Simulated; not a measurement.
# Ca2C2O6, r2SCAN: a self-consistent calculation at fixed positions

Program: an electronic-structure code (development build), plane waves with its own PAW datasets. The cell matches entry 9009667 of the Crystallography Open Database, at 1.004 times its volume per atom.

## Input

Lengths are in Å, energies in eV and positions fractional. Keys for the starting density, mixing and convergence are left out.

```yaml
crystal:
  lattice:
    - [2.49863815, 1.44259181, 5.69648446]
    - [-2.49863815, 1.44259181, 5.69648446]
    - [0.0, -2.88518363, 5.69648446]
  atoms:
    - { symbol: Ca, position: [0.0, 0.0, 0.0] }
    - { symbol: Ca, position: [0.5, 0.5, 0.5] }
    - { symbol: C, position: [0.25, 0.25, 0.25] }
    - { symbol: C, position: [0.75, 0.75, 0.75] }
    - { symbol: O, position: [0.495, 0.005, 0.25] }
    - { symbol: O, position: [0.25, 0.495, 0.005] }
    - { symbol: O, position: [0.005, 0.25, 0.495] }
    - { symbol: O, position: [0.505, 0.995, 0.75] }
    - { symbol: O, position: [0.75, 0.505, 0.995] }
    - { symbol: O, position: [0.995, 0.75, 0.505] }
kpoints:
  mp_grid: { grid: [4, 4, 4], shift: [0.0, 0.0, 0.0] }
magnetization:
  spin_polarized: false
scf:
  occupations: { method: tetrahedron }
  lower_state_search: "off"
hamiltonian:
  pseudopotentials: { kind: paw }
  xc: r2scan
basis:
  ecutwfc: 500
```

## Result

- Free energy: -7565.9853 eV per cell, -756.5985 eV per atom (its zero depends on the PAW datasets)
- Valence electrons: 64
- k-points at the start of the run: 13
- Spin: not polarised

Electrons near each atom are the smooth valence density's integral over a sphere (radii in Å: Ca 1.40, C 1.06, O 0.95). The spheres may overlap, only waves up to 11 Å⁻¹ are summed, and the values aren't ionic charges.

| Atom | Electrons |
|---|---|
| Ca 1 | 8.45 |
| Ca 2 | 8.45 |
| C 3 | 6.77 |
| C 4 | 6.77 |
| O 5 | 6.12 |
| O 6 | 6.12 |
| O 7 | 6.12 |
| O 8 | 6.12 |
| O 9 | 6.12 |
| O 10 | 6.12 |

Long-wave Fourier components of the smooth valence density, as its integral over the cell times exp(-iG·r), in electrons:

| h k l | d, Å | Re | Im |
|---|---|---|---|
| 1 1 0 | 3.861 | -2.45 | 0.00 |
| 1 0 1 | 3.861 | -2.45 | 0.00 |
| 0 1 1 | 3.861 | -2.45 | 0.00 |
| 2 1 1 | 3.040 | 25.0 | 0.00 |
| 1 1 2 | 3.040 | 25.0 | 0.00 |
| 1 2 1 | 3.040 | 25.0 | 0.00 |
| 2 2 2 | 2.848 | -19.5 | 0.00 |
| 1 -1 0 | 2.499 | 5.13 | 0.00 |
| 0 1 -1 | 2.499 | 5.13 | 0.00 |
| 1 0 -1 | 2.499 | 5.13 | 0.00 |
| 2 1 0 | 2.288 | 14.1 | 0.00 |
| 0 2 1 | 2.288 | 14.1 | 0.00 |
| 1 0 2 | 2.288 | 14.1 | 0.00 |
| 1 2 0 | 2.288 | -14.1 | 0.00 |

This state isn't known to be the ground state.
